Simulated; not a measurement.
# LiSn, r2SCAN: a self-consistent calculation at fixed positions

Program: an electronic-structure code (development build), plane waves with its own PAW datasets. The system is an isolated atom, molecule or cluster in a periodic box.

## Input

Lengths are in Å, energies in eV and positions fractional. Keys for the starting density, mixing and convergence are left out.

```yaml
crystal:
  lattice:
    - [9.515181, 0.0, 0.0]
    - [0.0, 9.77383, 0.0]
    - [0.0, 0.0, 12.474059]
  atoms:
    - { symbol: Li, position: [0.452162, 0.171064, 0.291471] }
    - { symbol: Sn, position: [0.36661, 0.241243, 0.491433] }
kpoints:
  mp_grid: { grid: [1, 1, 1], shift: [0.0, 0.0, 0.0] }
magnetization:
  spin_polarized: false
scf:
  occupations: { method: gaussian, width: 0.2944 }
  lower_state_search: "off"
hamiltonian:
  pseudopotentials: { kind: paw }
  xc: r2scan
basis:
  ecutwfc: 500
```

## Result

- Free energy: -6239.9366 eV per cell, -3119.9683 eV per atom (its zero depends on the PAW datasets)
- Energy extrapolated to zero smearing: -6239.7898 eV per cell
- Valence electrons: 17
- k-points at the start of the run: 1
- Spin: not polarised

Electrons near each atom are the smooth valence density's integral over a sphere (radii in Å: Li 1.40, Sn 1.40). The spheres may overlap, only waves up to 11 Å⁻¹ are summed, and the values aren't ionic charges.

| Atom | Electrons |
|---|---|
| Li 1 | 2.37 |
| Sn 2 | 12.03 |

Long-wave Fourier components of the smooth valence density, as its integral over the cell times exp(-iG·r), in electrons:

| h k l | d, Å | Re | Im |
|---|---|---|---|
| 0 0 1 | 12.474 | -14.4 | -3.23 |
| 0 1 0 | 9.774 | 1.89 | -15.6 |
| 1 0 0 | 9.515 | -11.3 | -10.7 |
| 0 1 1 | 7.694 | -3.82 | 12.2 |
| 0 1 -1 | 7.694 | 1.71 | 14.5 |
| 1 0 1 | 7.565 | 7.98 | 12.4 |
| 1 0 -1 | 7.565 | 10.4 | 6.94 |
| 1 1 0 | 6.818 | -11.4 | 9.49 |
| 1 -1 0 | 6.818 | 8.42 | -11.2 |
| 0 0 2 | 6.237 | 9.90 | 2.69 |
| 1 1 1 | 5.983 | 11.8 | -5.91 |
| 1 1 -1 | 5.983 | 7.88 | -10.1 |
| 1 -1 1 | 5.983 | -11.0 | 9.09 |
| 1 -1 -1 | 5.983 | -5.57 | 9.20 |

This state isn't known to be the ground state.
